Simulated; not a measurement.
# Na2As4In2K4, PBE: a self-consistent calculation at fixed positions

Program: an electronic-structure code (development build), plane waves with its own PAW datasets. The cell is strained, with displaced atoms. It was generated, and needn't be a real material.

## Input

Lengths are in Å, energies in eV and positions fractional. Keys for the starting density, mixing and convergence are left out.

```yaml
crystal:
  lattice:
    - [0.095936, 0.072938, 6.670102]
    - [6.603808, -0.02721, 0.095766]
    - [3.223217, 7.388595, -3.204971]
  atoms:
    - { symbol: Na, position: [0.2492, 0.014232, 0.987958] }
    - { symbol: Na, position: [0.755249, 0.008829, 0.017198] }
    - { symbol: As, position: [0.587096, 0.618937, 0.191278] }
    - { symbol: As, position: [0.379121, 0.359694, 0.791302] }
    - { symbol: As, position: [0.901262, 0.812139, 0.795265] }
    - { symbol: As, position: [0.093849, 0.182097, 0.183903] }
    - { symbol: In, position: [0.742344, 0.499644, 0.999772] }
    - { symbol: In, position: [0.265065, 0.510402, 0.008086] }
    - { symbol: K, position: [0.813651, 0.416842, 0.659592] }
    - { symbol: K, position: [0.186889, 0.580494, 0.359335] }
    - { symbol: K, position: [0.668637, 0.057322, 0.352579] }
    - { symbol: K, position: [0.325895, 0.947282, 0.636973] }
kpoints:
  mp_grid: { grid: [3, 3, 3], shift: [0.5, 0.0, 0.5] }
magnetization:
  spin_polarized: false
scf:
  occupations: { method: fermi_dirac }
  lower_state_search: "off"
hamiltonian:
  pseudopotentials: { kind: paw }
  xc: pbe
basis:
  ecutwfc: 420
```

## Result

- Free energy: -39749.2890 eV per cell, -3312.4408 eV per atom (its zero depends on the PAW datasets)
- Energy extrapolated to zero smearing: -39749.2886 eV per cell
- Valence electrons: 140
- k-points at the start of the run: 14
- Spin: not polarised

Electrons near each atom are the smooth valence density's integral over a sphere (radii in Å: Na 1.40, As 1.40, In 1.40, K 1.40). The spheres may overlap, only waves up to 11 Å⁻¹ are summed, and the values aren't ionic charges.

| Atom | Electrons |
|---|---|
| Na 1 | 8.44 |
| Na 2 | 8.40 |
| As 3 | 14.21 |
| As 4 | 14.07 |
| As 5 | 14.08 |
| As 6 | 14.12 |
| In 7 | 11.55 |
| In 8 | 11.61 |
| K 9 | 7.86 |
| K 10 | 7.86 |
| K 11 | 7.85 |
| K 12 | 7.84 |

Long-wave Fourier components of the smooth valence density, as the integral over the cell of the density times exp(-iG·r), in electrons:

| h k l | d, Å | Re | Im |
|---|---|---|---|
| 0 0 1 | 7.437 | 39.2 | 0.57 |
| 1 0 0 | 6.135 | -1.64 | -2.06 |
| 0 1 0 | 6.054 | -12.7 | -1.91 |
| 1 0 -1 | 6.034 | -0.42 | -1.70 |
| 0 1 1 | 6.014 | -11.8 | -1.22 |
| 1 1 0 | 4.761 | -0.65 | 0.16 |
| 1 -1 -1 | 4.624 | -3.12 | 0.22 |
| 1 1 1 | 4.027 | -21.2 | -7.73 |
| 1 0 1 | 4.021 | 1.69 | 2.17 |
| 1 1 -1 | 3.992 | 24.5 | 1.71 |
| 0 1 -1 | 3.981 | -4.02 | -1.79 |
| 1 -1 0 | 3.965 | 25.8 | 0.69 |
| 0 1 2 | 3.948 | -2.43 | 1.33 |
| 1 0 -2 | 3.937 | -2.51 | -1.38 |

This state isn't known to be the ground state.
